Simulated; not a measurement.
# Cm2Cl6, PBE +U: a self-consistent calculation at fixed positions

Program: an electronic-structure code (development build), plane waves with its own PAW datasets. The cell is strained, with displaced atoms. It was generated, and needn't be a real material.

## Input

Lengths are in Å, energies in eV and positions fractional. Keys for the starting density, mixing and convergence are left out.

```yaml
crystal:
  lattice:
    - [3.781775, 6.372604, -0.048873]
    - [-3.698996, 6.324812, -0.094215]
    - [0.025733, -0.046883, 4.138267]
  atoms:
    - { symbol: Cm, position: [0.342574, 0.323711, 0.237485] }
    - { symbol: Cm, position: [0.67264, 0.665633, 0.742416] }
    - { symbol: Cl, position: [0.394881, 0.918157, 0.236407] }
    - { symbol: Cl, position: [0.081704, 0.31461, 0.734388] }
    - { symbol: Cl, position: [0.7054, 0.37537, 0.239755] }
    - { symbol: Cl, position: [0.612627, 0.080022, 0.755337] }
    - { symbol: Cl, position: [0.907828, 0.697942, 0.262087] }
    - { symbol: Cl, position: [0.297838, 0.607252, 0.764445] }
kpoints:
  mp_grid: { grid: [3, 3, 4], shift: [0.5, 0.5, 0.5] }
magnetization:
  spin_polarized: true
scf:
  occupations: { method: fermi_dirac, width: 0.0327 }
hamiltonian:
  pseudopotentials: { kind: paw }
  xc: pbe
  hubbard:
    projectors: all-electron-ortho-atomic
    sites: [{ species: Cm, l: f, u_eff: 2.54 }]
basis:
  ecutwfc: 420
```

## Result

- Free energy: -38882.2853 eV per cell, -4860.2857 eV per atom (its zero depends on the PAW datasets)
- Energy extrapolated to zero smearing: -38882.2853 eV per cell
- Valence electrons: 78
- k-points at the start of the run: 18
- Spin: collinear
- Total spin moment of the cell: about 14.0 μB

Electrons near each atom are the smooth valence density's integral over a sphere (radii in Å: Cm 1.40, Cl 1.28). The spheres may overlap, only waves up to 11 Å⁻¹ are summed, and the values aren't ionic charges. The spin moments are the program's own, from other spheres that don't overlap.

| Atom | Electrons | Spin moment, μB |
|---|---|---|
| Cm 1 | 15.22 | 6.72 |
| Cm 2 | 15.21 | 6.71 |
| Cl 3 | 6.28 | -0.01 |
| Cl 4 | 6.27 | -0.01 |
| Cl 5 | 6.26 | -0.01 |
| Cl 6 | 6.29 | -0.01 |
| Cl 7 | 6.28 | -0.01 |
| Cl 8 | 6.26 | -0.01 |

Long-wave Fourier components of the smooth valence density, as its integral over the cell times exp(-iG·r), in electrons:

| h k l | d, Å | Re | Im |
|---|---|---|---|
| 1 0 0 | 6.482 | -17.8 | 1.33 |
| 0 1 0 | 6.408 | -17.1 | -0.75 |
| 1 1 0 | 6.347 | -19.1 | 0.82 |
| 0 0 1 | 4.137 | 0.88 | 0.02 |
| 1 -1 0 | 3.740 | 11.9 | -1.25 |
| 2 1 0 | 3.704 | 13.6 | -1.50 |
| 1 2 0 | 3.662 | 12.6 | -0.35 |
| 0 1 -1 | 3.511 | 12.8 | 0.25 |
| 1 1 -1 | 3.502 | -10.7 | 1.50 |
| 1 0 -1 | 3.489 | 10.0 | -2.46 |
| 1 0 1 | 3.486 | -12.9 | -0.32 |
| 0 1 1 | 3.441 | -12.4 | -2.18 |
| 1 1 1 | 3.430 | 12.1 | 0.74 |
| 2 0 0 | 3.241 | -11.1 | 1.24 |

This state isn't known to be the ground state. An open f shell has many self-consistent states, and a run often ends in a higher one.
